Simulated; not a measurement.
# Ni2S2Tl, a composed functional: a self-consistent calculation at fixed positions

Program: an electronic-structure code (development build), plane waves with its own PAW datasets. The cell is strained, with displaced atoms. It was generated, and needn't be a real material.

## Input

Lengths are in Å, energies in eV and positions fractional. Keys for the starting density, mixing and convergence are left out.

```yaml
crystal:
  lattice:
    - [-0.027907, 3.585166, -0.046072]
    - [3.579407, -0.027907, -0.043964]
    - [1.849777, 1.856206, -6.400021]
  atoms:
    - { symbol: Ni, position: [0.758061, 0.220848, 0.51539] }
    - { symbol: Ni, position: [0.258964, 0.763328, 0.484733] }
    - { symbol: S, position: [0.365349, 0.333219, 0.290849] }
    - { symbol: S, position: [0.650143, 0.623878, 0.725054] }
    - { symbol: Tl, position: [0.01703, 0.990123, 0.98692] }
kpoints:
  mp_grid: { grid: [5, 5, 3], shift: [0.0, 0.0, 0.5] }
magnetization:
  spin_polarized: false
scf:
  occupations: { method: gaussian, width: 0.0174 }
  lower_state_search: "off"
hamiltonian:
  pseudopotentials: { kind: paw }
  xc:
    exchange: { pbe: { weight: 1.0, kappa: 1.145, mu: 0.1554 } }
    correlation: pbesol
basis:
  ecutwfc: 420
```

## Result

- Free energy: -24783.7825 eV per cell, -4956.7565 eV per atom (its zero depends on the PAW datasets)
- Energy extrapolated to zero smearing: -24783.7822 eV per cell
- Valence electrons: 61
- k-points at the start of the run: 38
- Spin: not polarised

Electrons near each atom are the smooth valence density's integral over a sphere (radii in Å: Ni 1.38, S 1.32, Tl 1.40). The spheres may overlap, only waves up to 11 Å⁻¹ are summed, and the values aren't ionic charges.

| Atom | Electrons |
|---|---|
| Ni 1 | 18.11 |
| Ni 2 | 18.17 |
| S 3 | 5.61 |
| S 4 | 5.51 |
| Tl 5 | 11.22 |

Long-wave Fourier components of the smooth valence density, as its integral over the cell times exp(-iG·r), in electrons:

| h k l | d, Å | Re | Im |
|---|---|---|---|
| 0 0 1 | 6.352 | -24.4 | 1.01 |
| 1 0 1 | 3.472 | 1.16 | 0.35 |
| 0 1 1 | 3.466 | 2.58 | 0.72 |
| 1 0 0 | 3.427 | 3.78 | -0.64 |
| 0 1 0 | 3.423 | 7.84 | 0.17 |
| 0 0 2 | 3.176 | 29.5 | 1.71 |
| 1 0 2 | 2.771 | 15.1 | -0.48 |
| 0 1 2 | 2.766 | 8.46 | 1.47 |
| 1 0 -1 | 2.702 | 12.3 | -1.28 |
| 0 1 -1 | 2.701 | 3.91 | 0.29 |
| 1 -1 0 | 2.553 | -15.3 | 0.90 |
| 1 1 1 | 2.512 | -15.5 | 0.45 |
| 1 -1 1 | 2.369 | 27.5 | -2.67 |
| 1 -1 -1 | 2.368 | 28.0 | -3.62 |

This state isn't known to be the ground state.
